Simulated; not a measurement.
# CH2, PBE: a self-consistent calculation at fixed positions

Program: an electronic-structure code (development build), plane waves with its own PAW datasets. The system is an isolated atom, molecule or cluster in a periodic box.

## Input

Lengths are in Å, energies in eV and positions fractional. Keys for the starting density, mixing and convergence are left out.

```yaml
crystal:
  lattice:
    - [9.061118, 0.0, 0.0]
    - [0.0, 7.890455, 0.0]
    - [0.0, 0.0, 8.737291]
  atoms:
    - { symbol: C, position: [0.508388706, 0.461553613, 0.45601663], spin: 2.0 }
    - { symbol: H, position: [0.585250869, 0.483378532, 0.54398337], spin: 0.0 }
    - { symbol: H, position: [0.414749131, 0.538446387, 0.467504612], spin: 0.0 }
kpoints:
  mp_grid: { grid: [1, 1, 1], shift: [0.0, 0.0, 0.0] }
magnetization:
  spin_polarized: true
scf:
  occupations: { method: fermi_dirac, width: 0.0524 }
hamiltonian:
  pseudopotentials: { kind: paw }
  xc: pbe
basis:
  ecutwfc: 420
```

## Result

- Free energy: -278.4322 eV per cell, -92.8107 eV per atom (its zero depends on the PAW datasets)
- Energy extrapolated to zero smearing: -278.4322 eV per cell
- Valence electrons: 6
- k-points at the start of the run: 1
- Spin: collinear
- Total spin moment of the cell: about 2.0 μB

Electrons near each atom are the smooth valence density's integral over a sphere (radii in Å: C 1.06, H 0.66). The spheres may overlap, only waves up to 11 Å⁻¹ are summed, and the values aren't ionic charges. The spin moments are the program's own, from other spheres that don't overlap.

| Atom | Electrons | Spin moment, μB |
|---|---|---|
| C 1 | 3.85 | 0.33 |
| H 2 | 0.91 | 0.01 |
| H 3 | 0.91 | 0.01 |

Long-wave Fourier components of the smooth valence density, as its integral over the cell times exp(-iG·r), in electrons:

| h k l | d, Å | Re | Im |
|---|---|---|---|
| 1 0 0 | 9.061 | -5.39 | 0.21 |
| 0 0 1 | 8.737 | -5.41 | -1.01 |
| 0 1 0 | 7.891 | -5.38 | -0.81 |
| 1 0 1 | 6.290 | 4.74 | 0.76 |
| 1 0 -1 | 6.290 | 5.00 | -1.12 |
| 1 1 0 | 5.950 | 5.01 | 0.56 |
| 1 -1 0 | 5.950 | 4.67 | -0.95 |
| 0 1 1 | 5.856 | 4.73 | 1.61 |
| 0 1 -1 | 5.856 | 5.01 | -0.17 |
| 1 1 1 | 4.918 | -4.27 | -1.35 |
| 1 1 -1 | 4.918 | -4.80 | 0.34 |
| 1 -1 1 | 4.918 | -4.24 | 0.03 |
| 1 -1 -1 | 4.918 | -4.22 | 1.65 |
| 2 0 0 | 4.531 | 3.92 | -0.33 |

This state isn't known to be the ground state.
